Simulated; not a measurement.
# CrS2Pt, r2SCAN with spin-orbit coupling: a self-consistent calculation at fixed positions

Program: an electronic-structure code (development build), plane waves with its own PAW datasets. The cell is a known structure type with other elements put in, then strained and with its atoms displaced. It was generated, and needn't be a real material.

## Input

Lengths are in Å, energies in eV and positions fractional. Keys for the starting density, mixing and convergence are left out.

```yaml
crystal:
  lattice:
    - [3.546948, 0.025007, -0.01181]
    - [-1.751818, 2.961283, 0.079468]
    - [-1.789374, 1.145033, 6.860696]
  atoms:
    - { symbol: Cr, position: [0.996305, 0.998259, 0.998948] }
    - { symbol: S, position: [0.724812, 0.255756, 0.194793] }
    - { symbol: S, position: [0.267934, 0.712189, 0.829262] }
    - { symbol: Pt, position: [0.166461, 0.838423, 0.467763] }
kpoints:
  mp_grid: { grid: [6, 6, 3], shift: [0.5, 0.5, 0.5] }
magnetization:
  noncollinear: true
  spin_orbit: true
scf:
  occupations: { method: fermi_dirac }
hamiltonian:
  pseudopotentials: { kind: paw_fr }
  xc: r2scan
basis:
  ecutwfc: 500
```

## Result

- Free energy: -17704.3133 eV per cell, -4426.0783 eV per atom (its zero depends on the PAW datasets)
- Energy extrapolated to zero smearing: -17704.2017 eV per cell
- Valence electrons: 44
- k-points at the start of the run: 54
- Spin: spinor wavefunctions, with every site's spin moment under 0.01 μB

Electrons near each atom are the smooth valence density's integral over a sphere (radii in Å: Cr 1.40, S 1.32, Pt 1.40). The spheres may overlap, only waves up to 11 Å⁻¹ are summed, and the values aren't ionic charges.

| Atom | Electrons |
|---|---|
| Cr 1 | 13.63 |
| S 2 | 5.40 |
| S 3 | 5.52 |
| Pt 4 | 16.64 |

Long-wave Fourier components of the smooth valence density, as its integral over the cell times exp(-iG·r), in electrons:

| h k l | d, Å | Re | Im |
|---|---|---|---|
| 0 0 1 | 6.824 | 1.02 | -3.45 |
| 0 0 2 | 3.412 | 17.1 | 5.50 |
| 1 0 0 | 3.040 | 14.2 | -9.28 |
| 1 -1 -1 | 3.007 | 15.5 | 8.41 |
| 1 0 -1 | 2.921 | 1.16 | 9.67 |
| 0 1 0 | 2.920 | 14.0 | 8.97 |
| 0 1 1 | 2.891 | 0.88 | -9.74 |
| 1 -1 0 | 2.877 | -0.38 | -8.68 |
| 1 0 1 | 2.652 | 5.61 | 7.23 |
| 1 -1 -2 | 2.641 | 4.45 | -5.73 |
| 0 1 -1 | 2.516 | 4.93 | -5.98 |
| 0 1 2 | 2.463 | 7.14 | 8.94 |
| 1 0 -2 | 2.432 | 6.83 | -8.87 |
| 1 -1 1 | 2.398 | 8.22 | 8.59 |

A later search on this cell and these settings reached a lower state, so the state above isn't the ground state.
